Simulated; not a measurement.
# ReBa2O6Ca, r2SCAN: a self-consistent calculation at fixed positions

Program: an electronic-structure code (development build), plane waves with its own PAW datasets. The cell is a slab in vacuum. It was generated, and needn't be a real material.

## Input

Lengths are in Å, energies in eV and positions fractional. Keys for the starting density, mixing and convergence are left out.

```yaml
crystal:
  lattice:
    - [5.865837, 0.0, 0.0]
    - [2.362834, -9.926715, 0.0]
    - [0.0, 0.0, 19.12632114]
  atoms:
    - { symbol: Re, position: [0.032588, 0.044968, 0.44441375] }
    - { symbol: Ba, position: [0.494805, 0.135619, 0.55275054] }
    - { symbol: Ba, position: [0.848522, 0.411385, 0.48306649] }
    - { symbol: O, position: [0.461077, 0.644833, 0.55155877] }
    - { symbol: O, position: [0.982188, 0.628949, 0.55558626] }
    - { symbol: O, position: [0.901874, 0.907374, 0.48141615] }
    - { symbol: O, position: [0.356432, 0.932947, 0.4766848] }
    - { symbol: O, position: [0.345081, 0.421794, 0.49195383] }
    - { symbol: O, position: [0.004289, 0.128199, 0.54107548] }
    - { symbol: Ca, position: [0.693193, 0.773241, 0.51492483] }
kpoints:
  mp_grid: { grid: [3, 2, 1], shift: [0.0, 0.5, 0.0] }
magnetization:
  spin_polarized: false
scf:
  occupations: { method: fermi_dirac, width: 0.0834 }
  lower_state_search: "off"
hamiltonian:
  pseudopotentials: { kind: paw }
  xc: r2scan
efield:
  axis: 3
  dipole_correction: true
basis:
  ecutwfc: 500
```

## Result

- Free energy: -28032.6816 eV per cell, -2803.2682 eV per atom (its zero depends on the PAW datasets)
- Energy extrapolated to zero smearing: -28032.4509 eV per cell
- Valence electrons: 81
- k-points at the start of the run: 3
- Spin: not polarised

Electrons near each atom are the smooth valence density's integral over a sphere (radii in Å: Re 1.40, Ba 1.40, O 0.95, Ca 1.40). The spheres may overlap, only waves up to 11 Å⁻¹ are summed, and the values aren't ionic charges.

| Atom | Electrons |
|---|---|
| Re 1 | 13.56 |
| Ba 2 | 7.28 |
| Ba 3 | 7.28 |
| O 4 | 5.32 |
| O 5 | 5.38 |
| O 6 | 5.63 |
| O 7 | 5.53 |
| O 8 | 5.35 |
| O 9 | 5.55 |
| Ca 10 | 8.76 |

Long-wave Fourier components of the smooth valence density, as the integral over the cell of the density times exp(-iG·r), in electrons:

| h k l | d, Å | Re | Im |
|---|---|---|---|
| 0 0 1 | 19.126 | -77.3 | 1.63 |
| 0 1 0 | 9.927 | 14.2 | 1.92 |
| 0 0 2 | 9.563 | 67.0 | -3.02 |
| 0 1 1 | 8.811 | -15.3 | -6.92 |
| 0 1 -1 | 8.811 | -11.1 | 2.53 |
| 0 1 2 | 6.887 | 14.3 | 11.4 |
| 0 1 -2 | 6.887 | 6.69 | -5.66 |
| 0 0 3 | 6.375 | -52.5 | 3.88 |
| 1 0 0 | 5.706 | 10.1 | 3.26 |
| 1 1 0 | 5.532 | 3.42 | -7.60 |
| 1 0 1 | 5.468 | -10.4 | -8.24 |
| 1 0 -1 | 5.468 | -8.28 | 1.62 |
| 0 1 3 | 5.364 | -11.7 | -14.4 |
| 0 1 -3 | 5.364 | -2.04 | 7.21 |

This state isn't known to be the ground state.
